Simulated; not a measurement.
# Co2Cr4, PBE: a self-consistent calculation at fixed positions

Program: an electronic-structure code (development build), plane waves with its own PAW datasets. The cell matches entry 1538331 of the Crystallography Open Database, at 0.974 times its volume per atom.

## Input

Lengths are in Å, energies in eV and positions fractional. Keys for the starting density, mixing and convergence are left out.

```yaml
crystal:
  lattice:
    - [0.0, 4.131866, 4.131866]
    - [4.131866, 0.0, 4.131866]
    - [4.131866, 4.131866, 0.0]
  atoms:
    - { symbol: Co, position: [0.0, 0.0, 0.0] }
    - { symbol: Co, position: [0.25, 0.25, 0.25] }
    - { symbol: Cr, position: [0.625, 0.625, 0.625] }
    - { symbol: Cr, position: [0.125, 0.625, 0.625] }
    - { symbol: Cr, position: [0.625, 0.625, 0.125] }
    - { symbol: Cr, position: [0.625, 0.125, 0.625] }
kpoints:
  mp_grid: { grid: [4, 4, 4], shift: [0.0, 0.0, 0.0] }
magnetization:
  spin_polarized: false
scf:
  occupations: { method: fermi_dirac }
  lower_state_search: "off"
hamiltonian:
  pseudopotentials: { kind: paw }
  xc: pbe
basis:
  ecutwfc: 420
```

## Result

- Free energy: -23747.5872 eV per cell, -3957.9312 eV per atom (its zero depends on the PAW datasets)
- Energy extrapolated to zero smearing: -23747.2439 eV per cell
- Valence electrons: 90
- k-points at the start of the run: 8
- Spin: not polarised

Electrons near each atom are the smooth valence density's integral over a sphere (radii in Å: Co 1.39, Cr 1.40). The spheres may overlap, only waves up to 11 Å⁻¹ are summed, and the values aren't ionic charges.

| Atom | Electrons |
|---|---|
| Co 1 | 15.73 |
| Co 2 | 15.73 |
| Cr 3 | 12.72 |
| Cr 4 | 12.72 |
| Cr 5 | 12.72 |
| Cr 6 | 12.72 |

Long-wave Fourier components of the smooth valence density, as its integral over the cell times exp(-iG·r), in electrons:

| h k l | d, Å | Re | Im |
|---|---|---|---|
| 0 0 1 | 4.771 | -1.62 | 1.62 |
| 0 1 0 | 4.771 | -1.62 | 1.62 |
| 1 0 0 | 4.771 | -1.62 | 1.62 |
| 1 1 1 | 4.771 | -1.62 | -1.62 |
| 1 2 1 | 2.922 | 24.8 | 0.00 |
| 2 1 1 | 2.922 | 24.8 | 0.00 |
| 0 1 -1 | 2.922 | 24.8 | 0.00 |
| 1 0 -1 | 2.922 | 24.8 | 0.00 |
| 1 1 2 | 2.922 | 24.8 | 0.00 |
| 1 -1 0 | 2.922 | 24.8 | 0.00 |
| 0 1 2 | 2.492 | 22.6 | 22.6 |
| 0 2 1 | 2.492 | 22.6 | 22.6 |
| 1 0 2 | 2.492 | 22.6 | 22.6 |
| 1 1 -1 | 2.492 | 22.6 | -22.6 |

This state isn't known to be the ground state.
